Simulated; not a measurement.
# Ga2B, PBEsol: a self-consistent calculation at fixed positions

Program: an electronic-structure code (development build), plane waves with its own PAW datasets. The cell is a known structure type with other elements put in, at an estimated volume. It was generated, and needn't be a real material.

## Input

Lengths are in Å, energies in eV and positions fractional. Keys for the starting density, mixing and convergence are left out.

```yaml
crystal:
  lattice:
    - [2.738424, 0.0, 0.0]
    - [0.0, 2.738424, 0.0]
    - [0.0, 0.0, 5.650056]
  atoms:
    - { symbol: Ga, position: [0.5, 0.5, 0.295] }
    - { symbol: Ga, position: [0.5, 0.5, 0.705] }
    - { symbol: B, position: [0.0, 0.0, 0.0] }
kpoints:
  mp_grid: { grid: [7, 7, 3], shift: [0.0, 0.0, 0.0] }
magnetization:
  spin_polarized: false
scf:
  occupations: { method: gaussian, width: 0.2741 }
  lower_state_search: "off"
hamiltonian:
  pseudopotentials: { kind: paw }
  xc: pbesol
basis:
  ecutwfc: 420
```

## Result

- Free energy: -7636.4230 eV per cell, -2545.4743 eV per atom (its zero depends on the PAW datasets)
- Energy extrapolated to zero smearing: -7636.3941 eV per cell
- Valence electrons: 29
- k-points at the start of the run: 20
- Spin: not polarised

Electrons near each atom are the smooth valence density's integral over a sphere (radii in Å: Ga 1.40, B 1.15). The spheres may overlap, only waves up to 11 Å⁻¹ are summed, and the values aren't ionic charges.

| Atom | Electrons |
|---|---|
| Ga 1 | 12.17 |
| Ga 2 | 12.17 |
| B 3 | 2.28 |

Long-wave Fourier components of the smooth valence density, as its integral over the cell times exp(-iG·r), in electrons:

| h k l | d, Å | Re | Im |
|---|---|---|---|
| 0 0 1 | 5.650 | -4.06 | 0.00 |
| 0 0 2 | 2.825 | -13.6 | 0.00 |
| 0 1 0 | 2.738 | -16.1 | 0.00 |
| 1 0 0 | 2.738 | -16.1 | 0.00 |
| 0 1 1 | 2.464 | 5.36 | 0.00 |
| 0 1 -1 | 2.464 | 5.36 | 0.00 |
| 1 0 1 | 2.464 | 5.36 | 0.00 |
| 1 0 -1 | 2.464 | 5.36 | 0.00 |
| 0 1 2 | 1.966 | 11.8 | 0.00 |
| 0 1 -2 | 1.966 | 11.8 | 0.00 |
| 1 0 2 | 1.966 | 11.8 | 0.00 |
| 1 0 -2 | 1.966 | 11.8 | 0.00 |
| 1 1 0 | 1.936 | 13.8 | 0.00 |
| 1 -1 0 | 1.936 | 13.8 | 0.00 |

This state isn't known to be the ground state.
